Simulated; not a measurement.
# Ba4Sb4In2, r2SCAN: a self-consistent calculation at fixed positions

Program: an electronic-structure code (development build), plane waves with its own PAW datasets. The cell is a known structure type with other elements put in, at an estimated volume. It was generated, and needn't be a real material.

## Input

Lengths are in Å, energies in eV and positions fractional. Keys for the starting density, mixing and convergence are left out.

```yaml
crystal:
  lattice:
    - [0.0, 0.0, 7.16129]
    - [7.271183, -3.700108, 3.580645]
    - [7.271183, 3.700108, -3.580645]
  atoms:
    - { symbol: Ba, position: [0.29777, 0.06494, 0.66048] }
    - { symbol: Ba, position: [0.70223, 0.93506, 0.33952] }
    - { symbol: Ba, position: [0.20223, 0.66048, 0.06494] }
    - { symbol: Ba, position: [0.79777, 0.33952, 0.93506] }
    - { symbol: Sb, position: [0.29336, 0.81765, 0.40437] }
    - { symbol: Sb, position: [0.70664, 0.18235, 0.59563] }
    - { symbol: Sb, position: [0.20664, 0.40437, 0.81765] }
    - { symbol: Sb, position: [0.79336, 0.59563, 0.18235] }
    - { symbol: In, position: [0.25, 0.5, 0.5] }
    - { symbol: In, position: [0.75, 0.5, 0.5] }
kpoints:
  mp_grid: { grid: [4, 3, 3], shift: [0.5, 0.0, 0.0] }
magnetization:
  spin_polarized: false
scf:
  occupations: { method: fermi_dirac }
  lower_state_search: "off"
hamiltonian:
  pseudopotentials: { kind: paw }
  xc: r2scan
basis:
  ecutwfc: 500
```

## Result

- Free energy: -61087.5016 eV per cell, -6108.7502 eV per atom (its zero depends on the PAW datasets)
- Energy extrapolated to zero smearing: -61087.4388 eV per cell
- Valence electrons: 126
- k-points at the start of the run: 12
- Spin: not polarised

Electrons near each atom are the smooth valence density's integral over a sphere (radii in Å: Ba 1.40, Sb 1.40, In 1.40). The spheres may overlap, only waves up to 11 Å⁻¹ are summed, and the values aren't ionic charges.

| Atom | Electrons |
|---|---|
| Ba 1 | 7.34 |
| Ba 2 | 7.34 |
| Ba 3 | 7.34 |
| Ba 4 | 7.34 |
| Sb 5 | 13.20 |
| Sb 6 | 13.20 |
| Sb 7 | 13.20 |
| Sb 8 | 13.20 |
| In 9 | 11.59 |
| In 10 | 11.59 |

Long-wave Fourier components of the smooth valence density, as its integral over the cell times exp(-iG·r), in electrons:

| h k l | d, Å | Re | Im |
|---|---|---|---|
| 0 1 1 | 7.271 | 27.9 | 0.00 |
| 0 0 1 | 6.595 | -27.8 | 0.00 |
| 0 1 0 | 6.595 | -27.8 | 0.00 |
| 1 0 -2 | 4.201 | -22.3 | 0.00 |
| 1 1 1 | 4.201 | -22.3 | 0.00 |
| 1 2 0 | 4.201 | 22.3 | 0.00 |
| 1 -1 -1 | 4.201 | 22.3 | 0.00 |
| 0 1 2 | 4.055 | -17.8 | 0.00 |
| 0 2 1 | 4.055 | -17.8 | 0.00 |
| 0 1 -1 | 3.700 | -33.5 | 0.00 |
| 0 2 2 | 3.636 | -38.7 | 0.00 |
| 2 1 -1 | 3.581 | 41.5 | 0.00 |
| 0 0 2 | 3.298 | 12.5 | 0.00 |
| 0 2 0 | 3.298 | 12.5 | 0.00 |

This state isn't known to be the ground state.
